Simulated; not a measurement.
# Na2H6SnO6, a composed functional: a self-consistent calculation at fixed positions

Program: an electronic-structure code (development build), plane waves with its own PAW datasets. The cell is disordered. It was generated, and needn't be a real material.

## Input

Lengths are in Å, energies in eV and positions fractional. Keys for the starting density, mixing and convergence are left out.

```yaml
crystal:
  lattice:
    - [5.208605, 0.604164, -0.164378]
    - [-0.545138, 4.917813, -0.138346]
    - [-0.375644, 0.024882, 5.622383]
  atoms:
    - { symbol: Na, position: [0.052905, 0.708452, 0.505379] }
    - { symbol: Na, position: [0.509444, 0.38146, 0.8227] }
    - { symbol: H, position: [0.167943, 0.136075, 0.638065] }
    - { symbol: H, position: [0.353724, 0.337467, 0.419917] }
    - { symbol: H, position: [0.782827, 0.315939, 0.523712] }
    - { symbol: H, position: [0.081164, 0.266158, 0.822174] }
    - { symbol: H, position: [0.908915, 0.061414, 0.78529] }
    - { symbol: H, position: [0.934152, 0.485788, 0.829923] }
    - { symbol: Sn, position: [0.028239, 0.200936, 0.181157] }
    - { symbol: O, position: [0.652983, 0.989117, 0.571627] }
    - { symbol: O, position: [0.340928, 0.550049, 0.197442] }
    - { symbol: O, position: [0.566922, 0.651626, 0.44786] }
    - { symbol: O, position: [0.165526, 0.830846, 0.948269] }
    - { symbol: O, position: [0.698927, 0.915361, 0.944124] }
    - { symbol: O, position: [0.601956, 0.293369, 0.27458] }
kpoints:
  mp_grid: { grid: [4, 4, 3], shift: [0.5, 0.5, 0.5] }
magnetization:
  spin_polarized: false
scf:
  occupations: { method: fermi_dirac }
  lower_state_search: "off"
hamiltonian:
  pseudopotentials: { kind: paw }
  xc: { exchange: { slater: 0.83, pbe: 0.17 }, correlation: pbesol }
basis:
  ecutwfc: 420
```

## Result

- Free energy: -12172.8409 eV per cell, -811.5227 eV per atom (its zero depends on the PAW datasets)
- Energy extrapolated to zero smearing: -12172.7386 eV per cell
- Valence electrons: 74
- k-points at the start of the run: 24
- Spin: not polarised

Electrons near each atom are the smooth valence density's integral over a sphere (radii in Å: Na 1.40, H 0.66, Sn 1.40, O 0.95). The spheres may overlap, only waves up to 11 Å⁻¹ are summed, and the values aren't ionic charges.

| Atom | Electrons |
|---|---|
| Na 1 | 8.34 |
| Na 2 | 8.35 |
| H 3 | 0.52 |
| H 4 | 0.45 |
| H 5 | 0.43 |
| H 6 | 0.56 |
| H 7 | 0.45 |
| H 8 | 0.49 |
| Sn 9 | 12.11 |
| O 10 | 5.26 |
| O 11 | 5.34 |
| O 12 | 5.28 |
| O 13 | 5.28 |
| O 14 | 5.25 |
| O 15 | 5.35 |

Long-wave Fourier components of the smooth valence density, as its integral over the cell times exp(-iG·r), in electrons:

| h k l | d, Å | Re | Im |
|---|---|---|---|
| 0 0 1 | 5.608 | 0.60 | -6.61 |
| 1 0 0 | 5.221 | -1.46 | 1.51 |
| 0 1 0 | 4.949 | -1.63 | -2.62 |
| 1 0 -1 | 4.021 | 6.54 | 1.09 |
| 0 1 -1 | 3.740 | 11.2 | -12.0 |
| 0 1 1 | 3.682 | -3.22 | -4.34 |
| 1 0 1 | 3.649 | -2.37 | -10.4 |
| 1 1 0 | 3.600 | 13.4 | 9.39 |
| 1 -1 0 | 3.584 | 5.53 | 4.91 |
| 1 1 -1 | 3.143 | 14.0 | 0.34 |
| 1 -1 -1 | 3.099 | -4.64 | 5.29 |
| 1 -1 1 | 2.947 | 13.7 | 2.61 |
| 1 1 1 | 2.927 | -3.43 | -7.93 |
| 0 0 2 | 2.804 | 2.29 | 2.86 |

This state isn't known to be the ground state.
